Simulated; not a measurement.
# O6SmTa2, r2SCAN: a self-consistent calculation at fixed positions

Program: an electronic-structure code (development build), plane waves with its own PAW datasets. The cell is a known structure type with other elements put in, at an estimated volume. It was generated, and needn't be a real material.

## Input

Lengths are in Å, energies in eV and positions fractional. Keys for the starting density, mixing and convergence are left out.

```yaml
crystal:
  lattice:
    - [3.871889, 0.0, 0.0]
    - [0.0, 3.871889, 0.0]
    - [0.0, 0.0, 7.785522]
  atoms:
    - { symbol: O, position: [0.0, 0.5, 0.221] }
    - { symbol: O, position: [0.0, 0.5, 0.779] }
    - { symbol: O, position: [0.5, 0.5, 0.5] }
    - { symbol: O, position: [0.5, 0.5, 0.0] }
    - { symbol: Sm, position: [0.0, 0.0, 0.0] }
    - { symbol: O, position: [0.5, 0.0, 0.224] }
    - { symbol: O, position: [0.5, 0.0, 0.776] }
    - { symbol: Ta, position: [0.5, 0.5, 0.2595] }
    - { symbol: Ta, position: [0.5, 0.5, 0.7405] }
kpoints:
  mp_grid: { grid: [5, 5, 3], shift: [0.0, 0.0, 0.5] }
magnetization:
  spin_polarized: false
scf:
  occupations: { method: fermi_dirac }
  lower_state_search: standard
hamiltonian:
  pseudopotentials: { kind: paw }
  xc: r2scan
basis:
  ecutwfc: 500
```

## Result

- Free energy: -31567.0540 eV per cell, -3507.4504 eV per atom (its zero depends on the PAW datasets)
- Energy extrapolated to zero smearing: -31566.9859 eV per cell
- Valence electrons: 78
- k-points at the start of the run: 38 (the crystal's symmetry wasn't imposed)
- Spin: not polarised

Electrons near each atom are the smooth valence density's integral over a sphere (radii in Å: O 0.95, Sm 1.40, Ta 1.40). The spheres may overlap, only waves up to 11 Å⁻¹ are summed, and the values aren't ionic charges.

| Atom | Electrons |
|---|---|
| O 1 | 5.88 |
| O 2 | 5.88 |
| O 3 | 5.90 |
| O 4 | 5.87 |
| Sm 5 | 13.71 |
| O 6 | 5.88 |
| O 7 | 5.88 |
| Ta 8 | 12.17 |
| Ta 9 | 12.17 |

Long-wave Fourier components of the smooth valence density, as its integral over the cell times exp(-iG·r), in electrons:

| h k l | d, Å | Re | Im |
|---|---|---|---|
| 0 0 1 | 7.785 | 16.9 | 0.00 |
| 0 0 2 | 3.893 | -14.5 | 0.00 |
| 0 1 0 | 3.872 | -15.8 | 0.00 |
| 1 0 0 | 3.872 | -15.8 | 0.00 |
| 0 1 1 | 3.467 | 10.5 | 0.00 |
| 0 1 -1 | 3.467 | 10.5 | 0.00 |
| 1 0 1 | 3.467 | 10.9 | 0.00 |
| 1 0 -1 | 3.467 | 10.9 | 0.00 |
| 0 1 2 | 2.745 | 10.8 | 0.00 |
| 0 1 -2 | 2.745 | 10.8 | 0.00 |
| 1 0 2 | 2.745 | 11.1 | 0.00 |
| 1 0 -2 | 2.745 | 11.1 | 0.00 |
| 1 1 0 | 2.738 | 10.9 | 0.00 |
| 1 -1 0 | 2.738 | 10.9 | 0.00 |

This state isn't known to be the ground state.
